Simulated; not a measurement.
# N8Be4Si4, PBE: a self-consistent calculation at fixed positions

Program: an electronic-structure code (development build), plane waves with its own PAW datasets. The cell is disordered. It was generated, and needn't be a real material.

## Input

Lengths are in Å, energies in eV and positions fractional. Keys for the starting density, mixing and convergence are left out.

```yaml
crystal:
  lattice:
    - [5.20655, 1.04679, 1.467029]
    - [-0.739983, 5.133847, 2.111557]
    - [-0.098037, 0.117656, 5.047581]
  atoms:
    - { symbol: "N", position: [0.171409, 0.098638, 0.316329] }
    - { symbol: "N", position: [0.703564, 0.751501, 0.415954] }
    - { symbol: "N", position: [0.480913, 0.394135, 0.925271] }
    - { symbol: "N", position: [0.489507, 0.478027, 0.424524] }
    - { symbol: Be, position: [0.803384, 0.345986, 0.577672] }
    - { symbol: Be, position: [0.492818, 0.713411, 0.006461] }
    - { symbol: Be, position: [0.110666, 0.470962, 0.077087] }
    - { symbol: Be, position: [0.855567, 0.608268, 0.774] }
    - { symbol: "N", position: [0.153741, 0.074731, 0.690158] }
    - { symbol: "N", position: [0.583355, 0.075991, 0.904663] }
    - { symbol: "N", position: [0.837361, 0.828194, 0.005519] }
    - { symbol: "N", position: [0.86945, 0.992363, 0.563401] }
    - { symbol: Si, position: [0.321226, 0.731608, 0.63506] }
    - { symbol: Si, position: [0.096581, 0.760408, 0.282008] }
    - { symbol: Si, position: [0.529406, 0.122992, 0.373183] }
    - { symbol: Si, position: [0.913209, 0.173982, 0.026153] }
kpoints:
  mp_grid: { grid: [4, 4, 4], shift: [0.5, 0.5, 0.0] }
magnetization:
  spin_polarized: false
scf:
  occupations: { method: fermi_dirac }
  lower_state_search: "off"
hamiltonian:
  pseudopotentials: { kind: paw }
  xc: pbe
basis:
  ecutwfc: 420
```

## Result

- Free energy: -5962.7861 eV per cell, -372.6741 eV per atom (its zero depends on the PAW datasets)
- Energy extrapolated to zero smearing: -5962.7023 eV per cell
- Valence electrons: 64
- k-points at the start of the run: 32
- Spin: not polarised

Electrons near each atom are the smooth valence density's integral over a sphere (radii in Å: N 1.02, Be 1.31, Si 1.40). The spheres may overlap, only waves up to 11 Å⁻¹ are summed, and the values aren't ionic charges.

| Atom | Electrons |
|---|---|
| N 1 | 4.82 |
| N 2 | 4.77 |
| N 3 | 4.73 |
| N 4 | 4.73 |
| Be 5 | 2.30 |
| Be 6 | 2.35 |
| Be 7 | 2.39 |
| Be 8 | 2.51 |
| N 9 | 4.69 |
| N 10 | 4.66 |
| N 11 | 4.74 |
| N 12 | 4.72 |
| Si 13 | 4.09 |
| Si 14 | 3.96 |
| Si 15 | 3.85 |
| Si 16 | 4.02 |

Long-wave Fourier components of the smooth valence density, as the integral over the cell of the density times exp(-iG·r), in electrons:

| h k l | d, Å | Re | Im |
|---|---|---|---|
| 1 0 0 | 5.324 | -2.34 | 4.29 |
| 0 1 0 | 5.123 | 9.28 | 0.38 |
| 0 0 1 | 4.521 | -2.91 | 0.45 |
| 0 1 1 | 4.293 | 0.96 | -0.52 |
| 1 0 1 | 3.876 | -2.21 | 1.66 |
| 1 1 1 | 3.838 | -4.67 | 9.58 |
| 1 1 0 | 3.797 | 3.72 | 4.35 |
| 1 -1 0 | 3.594 | 14.9 | -1.41 |
| 1 0 -1 | 3.134 | -0.92 | 2.00 |
| 1 -1 -1 | 2.999 | -5.38 | 1.44 |
| 0 1 -1 | 2.889 | -3.32 | -4.19 |
| 0 2 1 | 2.714 | -3.13 | 7.16 |
| 2 0 0 | 2.662 | 1.36 | -2.22 |
| 1 -1 1 | 2.659 | -5.46 | -3.83 |

This state isn't known to be the ground state.
